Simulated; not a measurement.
# K4Yb4Eu2In2, PBEsol: a self-consistent calculation at fixed positions

Program: an electronic-structure code (development build), plane waves with its own PAW datasets. The cell is a known structure type with other elements put in, at an estimated volume. It was generated, and needn't be a real material.

## Input

Lengths are in Å, energies in eV and positions fractional. Keys for the starting density, mixing and convergence are left out.

```yaml
crystal:
  lattice:
    - [0.0, 0.0, 7.066915]
    - [7.089949, 0.0, 0.0]
    - [3.544974, 7.942108, -3.533457]
  atoms:
    - { symbol: K, position: [0.82266, 0.41528, 0.64532] }
    - { symbol: K, position: [0.17734, 0.58472, 0.35468] }
    - { symbol: K, position: [0.67734, 0.0606, 0.35468] }
    - { symbol: K, position: [0.32266, 0.9394, 0.64532] }
    - { symbol: Yb, position: [0.59868, 0.6155, 0.19736] }
    - { symbol: Yb, position: [0.40132, 0.3845, 0.80264] }
    - { symbol: Yb, position: [0.90132, 0.81286, 0.80264] }
    - { symbol: Yb, position: [0.09868, 0.18714, 0.19736] }
    - { symbol: Eu, position: [0.25, 0.0, 0.0] }
    - { symbol: Eu, position: [0.75, 0.0, 0.0] }
    - { symbol: In, position: [0.75, 0.5, 0.0] }
    - { symbol: In, position: [0.25, 0.5, 0.0] }
kpoints:
  mp_grid: { grid: [3, 3, 3], shift: [0.0, 0.0, 0.5] }
magnetization:
  spin_polarized: false
scf:
  occupations: { method: fermi_dirac }
  lower_state_search: "off"
hamiltonian:
  pseudopotentials: { kind: paw }
  xc: pbesol
basis:
  ecutwfc: 420
```

## Result

- Free energy: -89131.6415 eV per cell, -7427.6368 eV per atom (its zero depends on the PAW datasets)
- Energy extrapolated to zero smearing: -89130.6023 eV per cell
- Valence electrons: 192
- k-points at the start of the run: 8
- Spin: not polarised

Electrons near each atom are the smooth valence density's integral over a sphere (radii in Å: K 1.40, Yb 1.40, Eu 1.40, In 1.40). The spheres may overlap, only waves up to 11 Å⁻¹ are summed, and the values aren't ionic charges.

| Atom | Electrons |
|---|---|
| K 1 | 7.88 |
| K 2 | 7.88 |
| K 3 | 7.88 |
| K 4 | 7.88 |
| Yb 5 | 22.19 |
| Yb 6 | 22.19 |
| Yb 7 | 22.19 |
| Yb 8 | 22.19 |
| Eu 9 | 14.93 |
| Eu 10 | 14.93 |
| In 11 | 11.74 |
| In 12 | 11.74 |

Long-wave Fourier components of the smooth valence density, as its integral over the cell times exp(-iG·r), in electrons:

| h k l | d, Å | Re | Im |
|---|---|---|---|
| 0 0 1 | 7.942 | 64.3 | 0.00 |
| 0 1 0 | 6.474 | -8.18 | 0.00 |
| 0 1 1 | 6.474 | -8.18 | 0.00 |
| 0 1 -1 | 4.242 | 8.17 | 0.00 |
| 0 1 2 | 4.242 | 8.17 | 0.00 |
| 1 1 1 | 4.234 | -50.9 | 0.00 |
| 1 1 -1 | 4.234 | 50.9 | 0.00 |
| 1 -1 0 | 4.234 | 50.9 | 0.00 |
| 1 -1 -2 | 4.234 | -50.9 | 0.00 |
| 0 0 2 | 3.971 | -23.3 | 0.00 |
| 0 2 1 | 3.545 | -47.7 | 0.00 |
| 2 0 -1 | 3.534 | 55.3 | 0.00 |
| 0 2 0 | 3.237 | 29.3 | 0.00 |
| 0 2 2 | 3.237 | 29.3 | 0.00 |

This state isn't known to be the ground state.
